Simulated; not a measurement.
# Mn2Eu2As2, PBE: a self-consistent calculation at fixed positions

Program: an electronic-structure code (development build), plane waves with its own PAW datasets. The cell is a known structure type with other elements put in, at an estimated volume. It was generated, and needn't be a real material.

## Input

Lengths are in Å, energies in eV and positions fractional. Keys for the starting density, mixing and convergence are left out.

```yaml
crystal:
  lattice:
    - [4.25104071, 0.0, 0.0]
    - [0.0, 4.25104071, 0.0]
    - [0.0, 0.0, 7.62502507]
  atoms:
    - { symbol: Mn, position: [0.0, 0.0, 0.0] }
    - { symbol: Mn, position: [0.5, 0.5, 0.0] }
    - { symbol: Eu, position: [0.5, 0.0, 0.644] }
    - { symbol: Eu, position: [0.0, 0.5, 0.356] }
    - { symbol: As, position: [0.5, 0.0, 0.188] }
    - { symbol: As, position: [0.0, 0.5, 0.812] }
kpoints:
  mp_grid: { grid: [4, 4, 3], shift: [0.5, 0.5, 0.5] }
magnetization:
  spin_polarized: true
scf:
  occupations: { method: methfessel_paxton, width: 0.0133 }
hamiltonian:
  pseudopotentials: { kind: paw }
  xc: pbe
basis:
  ecutwfc: 420
```

## Result

- Free energy: -35046.6128 eV per cell, -5841.1021 eV per atom (its zero depends on the PAW datasets)
- Energy extrapolated to zero smearing: -35046.6127 eV per cell
- Valence electrons: 94
- k-points at the start of the run: 24 (the crystal's symmetry wasn't imposed)
- Spin: collinear
- Total spin moment of the cell: about -15.5 μB

Electrons near each atom are the smooth valence density's integral over a sphere (radii in Å: Mn 1.40, Eu 1.40, As 1.40). The spheres may overlap, only waves up to 11 Å⁻¹ are summed, and the values aren't ionic charges. The spin moments are the program's own, from other spheres that don't overlap.

| Atom | Electrons | Spin moment, μB |
|---|---|---|
| Mn 1 | 14.29 | -3.47 |
| Mn 2 | 14.33 | 3.27 |
| Eu 3 | 14.81 | -7.01 |
| Eu 4 | 14.81 | -7.01 |
| As 5 | 14.22 | 0.03 |
| As 6 | 14.22 | 0.03 |

Long-wave Fourier components of the smooth valence density, as its integral over the cell times exp(-iG·r), in electrons:

| h k l | d, Å | Re | Im |
|---|---|---|---|
| 0 0 1 | 7.625 | 19.8 | 0.00 |
| 0 0 2 | 3.812 | 1.52 | 0.00 |
| 0 1 1 | 3.713 | -0.06 | -3.14 |
| 0 1 -1 | 3.713 | -0.06 | 3.14 |
| 1 0 1 | 3.713 | -0.06 | 3.14 |
| 1 0 -1 | 3.713 | -0.06 | -3.14 |
| 1 1 0 | 3.006 | -18.9 | 0.00 |
| 1 -1 0 | 3.006 | -18.9 | 0.00 |
| 0 1 2 | 2.838 | 0.01 | -31.6 |
| 0 1 -2 | 2.838 | 0.01 | 31.6 |
| 1 0 2 | 2.838 | 0.01 | 31.6 |
| 1 0 -2 | 2.838 | 0.01 | -31.6 |
| 1 1 1 | 2.796 | 23.8 | 0.00 |
| 1 1 -1 | 2.796 | 23.8 | 0.00 |

This state isn't known to be the ground state.
